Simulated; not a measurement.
# As2Te2, r2SCAN: a self-consistent calculation at fixed positions

Program: an electronic-structure code (development build), plane waves with its own PAW datasets. The cell is a known structure type with other elements put in, at an estimated volume. It was generated, and needn't be a real material.

## Input

Lengths are in Å, energies in eV and positions fractional. Keys for the starting density, mixing and convergence are left out.

```yaml
crystal:
  lattice:
    - [4.033525, 0.0, 0.0]
    - [-2.016763, 3.493139, 0.0]
    - [0.0, 0.0, 6.172677]
  atoms:
    - { symbol: As, position: [0.0, 0.0, 0.0] }
    - { symbol: As, position: [0.0, 0.0, 0.5] }
    - { symbol: Te, position: [0.3333, 0.6667, 0.25] }
    - { symbol: Te, position: [0.6666, 0.3333, 0.75] }
kpoints:
  mp_grid: { grid: [5, 5, 3], shift: [0.0, 0.0, 0.0] }
magnetization:
  spin_polarized: false
scf:
  occupations: { method: gaussian, width: 0.1412 }
  lower_state_search: "off"
hamiltonian:
  pseudopotentials: { kind: paw }
  xc: r2scan
basis:
  ecutwfc: 500
```

## Result

- Free energy: -23716.4927 eV per cell, -5929.1232 eV per atom (its zero depends on the PAW datasets)
- Energy extrapolated to zero smearing: -23716.4812 eV per cell
- Valence electrons: 62
- k-points at the start of the run: 18
- Spin: not polarised

Electrons near each atom are the smooth valence density's integral over a sphere (radii in Å: As 1.40, Te 1.40). The spheres may overlap, only waves up to 11 Å⁻¹ are summed, and the values aren't ionic charges.

| Atom | Electrons |
|---|---|
| As 1 | 14.12 |
| As 2 | 14.12 |
| Te 3 | 14.17 |
| Te 4 | 14.17 |

Long-wave Fourier components of the smooth valence density, as its integral over the cell times exp(-iG·r), in electrons:

| h k l | d, Å | Re | Im |
|---|---|---|---|
| 0 1 0 | 3.493 | 11.4 | 0.00 |
| 1 -1 0 | 3.493 | 11.4 | 0.00 |
| 1 0 0 | 3.493 | 11.4 | 0.00 |
| 0 0 2 | 3.086 | 1.33 | 0.00 |
| 0 1 1 | 3.040 | 16.4 | 0.00 |
| 0 1 -1 | 3.040 | -16.4 | 0.00 |
| 1 0 1 | 3.040 | -16.4 | -0.01 |
| 1 0 -1 | 3.040 | 16.4 | 0.01 |
| 1 -1 1 | 3.040 | 16.4 | 0.01 |
| 1 -1 -1 | 3.040 | -16.4 | -0.01 |
| 0 1 2 | 2.313 | 23.6 | 0.00 |
| 0 1 -2 | 2.313 | 23.6 | 0.00 |
| 1 0 2 | 2.313 | 23.6 | 0.00 |
| 1 0 -2 | 2.313 | 23.6 | 0.00 |

This state isn't known to be the ground state.
